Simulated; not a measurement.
# P8Rh4, a composed functional: a self-consistent calculation at fixed positions

Program: an electronic-structure code (development build), plane waves with its own PAW datasets. The cell is a known structure type with other elements put in, then strained and with its atoms displaced. It was generated, and needn't be a real material.

## Input

Lengths are in Å, energies in eV and positions fractional. Keys for the starting density, mixing and convergence are left out.

```yaml
crystal:
  lattice:
    - [5.924761, -0.07545, 0.066511]
    - [-0.074811, 5.946264, 0.10432]
    - [-2.641657, 0.129293, 5.523018]
  atoms:
    - { symbol: P, position: [0.167809, 0.635456, 0.385835] }
    - { symbol: P, position: [0.860105, 0.121016, 0.129066] }
    - { symbol: P, position: [0.844837, 0.366566, 0.614768] }
    - { symbol: P, position: [0.154809, 0.869464, 0.868383] }
    - { symbol: P, position: [0.333324, 0.350761, 0.166595] }
    - { symbol: P, position: [0.655607, 0.858005, 0.317013] }
    - { symbol: P, position: [0.64517, 0.640266, 0.817497] }
    - { symbol: P, position: [0.351493, 0.137812, 0.681599] }
    - { symbol: Rh, position: [0.272489, 0.006966, 0.284253] }
    - { symbol: Rh, position: [0.7241, 0.488863, 0.209762] }
    - { symbol: Rh, position: [0.717642, 0.99963, 0.705463] }
    - { symbol: Rh, position: [0.266707, 0.486183, 0.79459] }
kpoints:
  mp_grid: { grid: [4, 3, 3], shift: [0.5, 0.5, 0.5] }
magnetization:
  spin_polarized: false
scf:
  occupations: { method: fermi_dirac, width: 0.0586 }
  lower_state_search: "off"
hamiltonian:
  pseudopotentials: { kind: paw }
  xc:
    exchange: { pbe: { weight: 1.0, kappa: 1.076, mu: 0.1366 } }
    correlation: pbe
basis:
  ecutwfc: 420
```

## Result

- Free energy: -31302.3802 eV per cell, -2608.5317 eV per atom (its zero depends on the PAW datasets)
- Energy extrapolated to zero smearing: -31302.3800 eV per cell
- Valence electrons: 108
- k-points at the start of the run: 18
- Spin: not polarised

Electrons near each atom are the smooth valence density's integral over a sphere (radii in Å: P 1.39, Rh 1.40). The spheres may overlap, only waves up to 11 Å⁻¹ are summed, and the values aren't ionic charges.

| Atom | Electrons |
|---|---|
| P 1 | 4.43 |
| P 2 | 4.52 |
| P 3 | 4.57 |
| P 4 | 4.41 |
| P 5 | 4.87 |
| P 6 | 4.54 |
| P 7 | 4.64 |
| P 8 | 4.68 |
| Rh 9 | 16.75 |
| Rh 10 | 16.58 |
| Rh 11 | 16.65 |
| Rh 12 | 16.72 |

Long-wave Fourier components of the smooth valence density, as the integral over the cell of the density times exp(-iG·r), in electrons:

| h k l | d, Å | Re | Im |
|---|---|---|---|
| 0 1 0 | 5.942 | 0.51 | -2.85 |
| 0 0 1 | 5.550 | 0.36 | -0.15 |
| 1 0 0 | 5.373 | -8.87 | -0.76 |
| 1 0 -1 | 5.072 | -0.01 | -1.08 |
| 0 1 1 | 4.129 | -11.3 | -0.94 |
| 1 -1 0 | 4.002 | 0.49 | 0.01 |
| 0 1 -1 | 3.987 | -10.2 | -0.33 |
| 1 1 0 | 3.970 | -1.95 | 0.01 |
| 1 -1 -1 | 3.936 | 46.7 | 0.06 |
| 1 1 -1 | 3.784 | 44.9 | 2.34 |
| 1 0 1 | 3.239 | 0.30 | -1.53 |
| 1 0 -2 | 3.042 | -13.9 | -0.18 |
| 0 2 0 | 2.971 | 40.1 | 2.37 |
| 2 0 -1 | 2.955 | -1.92 | -0.42 |

This state isn't known to be the ground state.
